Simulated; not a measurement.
# Rh2O4, PBEsol +U with spin-orbit coupling: a self-consistent calculation at fixed positions

Program: an electronic-structure code (development build), plane waves with its own PAW datasets. The cell is a known structure type with other elements put in, at an estimated volume. It was generated, and needn't be a real material.

## Input

Lengths are in Å, energies in eV and positions fractional. Keys for the starting density, mixing and convergence are left out.

```yaml
crystal:
  lattice:
    - [4.54546379, 0.0, 0.0]
    - [0.0, 4.54546379, 0.0]
    - [0.0, 0.0, 2.98796824]
  atoms:
    - { symbol: Rh, position: [0.0, 0.0, 0.0] }
    - { symbol: Rh, position: [0.5, 0.5, 0.5] }
    - { symbol: O, position: [0.304, 0.304, 0.0] }
    - { symbol: O, position: [0.696, 0.696, 0.0] }
    - { symbol: O, position: [0.804, 0.196, 0.5] }
    - { symbol: O, position: [0.196, 0.804, 0.5] }
kpoints:
  mp_grid: { grid: [4, 4, 6], shift: [0.5, 0.5, 0.0] }
magnetization:
  noncollinear: true
  spin_orbit: true
scf:
  occupations: { method: fermi_dirac, width: 0.024 }
hamiltonian:
  pseudopotentials: { kind: paw_fr }
  xc: pbesol
  hubbard:
    projectors: all-electron-ortho-atomic
    sites: [{ species: Rh, l: d, u_eff: 3.33 }]
basis:
  ecutwfc: 420
```

## Result

- Free energy: -14914.5375 eV per cell, -2485.7562 eV per atom (its zero depends on the PAW datasets)
- Energy extrapolated to zero smearing: -14914.5330 eV per cell
- Valence electrons: 58
- k-points at the start of the run: 12
- Spin: spinor wavefunctions, with every site's spin moment under 0.01 μB

Electrons near each atom are the smooth valence density's integral over a sphere (radii in Å: Rh 1.40, O 0.95). The spheres may overlap, only waves up to 11 Å⁻¹ are summed, and the values aren't ionic charges.

| Atom | Electrons |
|---|---|
| Rh 1 | 17.12 |
| Rh 2 | 17.12 |
| O 3 | 5.70 |
| O 4 | 5.70 |
| O 5 | 5.70 |
| O 6 | 5.70 |

Eigenvalues of the Hubbard occupation matrices (spin and orbital together):

- Rh 1 4d: 0.45 0.45 0.47 0.47 0.85 0.85 0.92 0.92 0.98 0.98
- Rh 2 4d: 0.45 0.45 0.47 0.47 0.85 0.85 0.92 0.92 0.98 0.98

Long-wave Fourier components of the smooth valence density, as its integral over the cell times exp(-iG·r), in electrons:

| h k l | d, Å | Re | Im |
|---|---|---|---|
| 1 1 0 | 3.214 | 24.1 | 0.00 |
| 1 -1 0 | 3.214 | 24.1 | 0.00 |
| 0 1 1 | 2.497 | 12.6 | 0.00 |
| 0 1 -1 | 2.497 | 12.6 | 0.00 |
| 1 0 1 | 2.497 | 12.6 | 0.00 |
| 1 0 -1 | 2.497 | 12.6 | 0.00 |
| 0 2 0 | 2.273 | 5.17 | 0.00 |
| 2 0 0 | 2.273 | 5.17 | 0.00 |
| 1 1 1 | 2.188 | -11.8 | 0.00 |
| 1 1 -1 | 2.188 | -11.8 | 0.00 |
| 1 -1 1 | 2.188 | 11.8 | 0.00 |
| 1 -1 -1 | 2.188 | 11.8 | 0.00 |
| 1 2 0 | 2.033 | 7.22 | 0.00 |
| 1 -2 0 | 2.033 | -7.22 | 0.00 |

A later search on this cell and these settings reached a lower state, so the state above isn't the ground state.
